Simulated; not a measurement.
# SnTl2As2S6, PBE: a self-consistent calculation at fixed positions

Program: an electronic-structure code (development build), plane waves with its own PAW datasets. The cell is strained, with displaced atoms. It was generated, and needn't be a real material.

## Input

Lengths are in Å, energies in eV and positions fractional. Keys for the starting density, mixing and convergence are left out.

```yaml
crystal:
  lattice:
    - [6.558451, 0.049695, 0.046615]
    - [-3.236189, 5.77621, -0.029194]
    - [0.049992, -0.00729, 7.182347]
  atoms:
    - { symbol: Sn, position: [0.988492, 0.977565, 0.001546] }
    - { symbol: Tl, position: [0.341312, 0.682919, 0.381249] }
    - { symbol: Tl, position: [0.672428, 0.334896, 0.62682] }
    - { symbol: As, position: [0.355283, 0.675254, 0.94863] }
    - { symbol: As, position: [0.672356, 0.309096, 0.063739] }
    - { symbol: S, position: [0.223777, 0.338923, 0.768181] }
    - { symbol: S, position: [0.675772, 0.902475, 0.759771] }
    - { symbol: S, position: [0.089399, 0.788909, 0.768131] }
    - { symbol: S, position: [0.78962, 0.661106, 0.226029] }
    - { symbol: S, position: [0.333965, 0.101404, 0.228324] }
    - { symbol: S, position: [0.881298, 0.233632, 0.231719] }
kpoints:
  mp_grid: { grid: [3, 3, 3], shift: [0.0, 0.5, 0.5] }
magnetization:
  spin_polarized: false
scf:
  occupations: { method: fermi_dirac }
  lower_state_search: "off"
hamiltonian:
  pseudopotentials: { kind: paw }
  xc: pbe
basis:
  ecutwfc: 420
```

## Result

- Free energy: -44039.4572 eV per cell, -4003.5870 eV per atom (its zero depends on the PAW datasets)
- Energy extrapolated to zero smearing: -44039.4567 eV per cell
- Valence electrons: 106
- k-points at the start of the run: 14
- Spin: not polarised

Electrons near each atom are the smooth valence density's integral over a sphere (radii in Å: Sn 1.40, Tl 1.40, As 1.40, S 1.32). The spheres may overlap, only waves up to 11 Å⁻¹ are summed, and the values aren't ionic charges.

| Atom | Electrons |
|---|---|
| Sn 1 | 12.32 |
| Tl 2 | 11.16 |
| Tl 3 | 11.16 |
| As 4 | 13.86 |
| As 5 | 14.29 |
| S 6 | 5.23 |
| S 7 | 5.28 |
| S 8 | 5.28 |
| S 9 | 5.30 |
| S 10 | 5.31 |
| S 11 | 5.46 |

Long-wave Fourier components of the smooth valence density, as the integral over the cell of the density times exp(-iG·r), in electrons:

| h k l | d, Å | Re | Im |
|---|---|---|---|
| 0 0 1 | 7.182 | 25.3 | -0.59 |
| 0 1 0 | 5.801 | -4.58 | 1.41 |
| 1 0 0 | 5.746 | -8.31 | 3.27 |
| 1 -1 0 | 5.672 | -10.0 | -0.11 |
| 0 1 -1 | 4.517 | 9.69 | 0.91 |
| 1 0 1 | 4.511 | 7.31 | 1.93 |
| 0 1 1 | 4.508 | 5.61 | 0.28 |
| 1 -1 1 | 4.480 | 3.44 | 3.40 |
| 1 0 -1 | 4.462 | 4.04 | 1.07 |
| 1 -1 -1 | 4.423 | 8.41 | -2.37 |
| 0 0 2 | 3.591 | 6.38 | -2.20 |
| 1 1 0 | 3.353 | 37.9 | 0.14 |
| 1 -2 0 | 3.309 | 36.6 | -5.81 |
| 2 -1 0 | 3.279 | 38.1 | -6.61 |

This state isn't known to be the ground state.
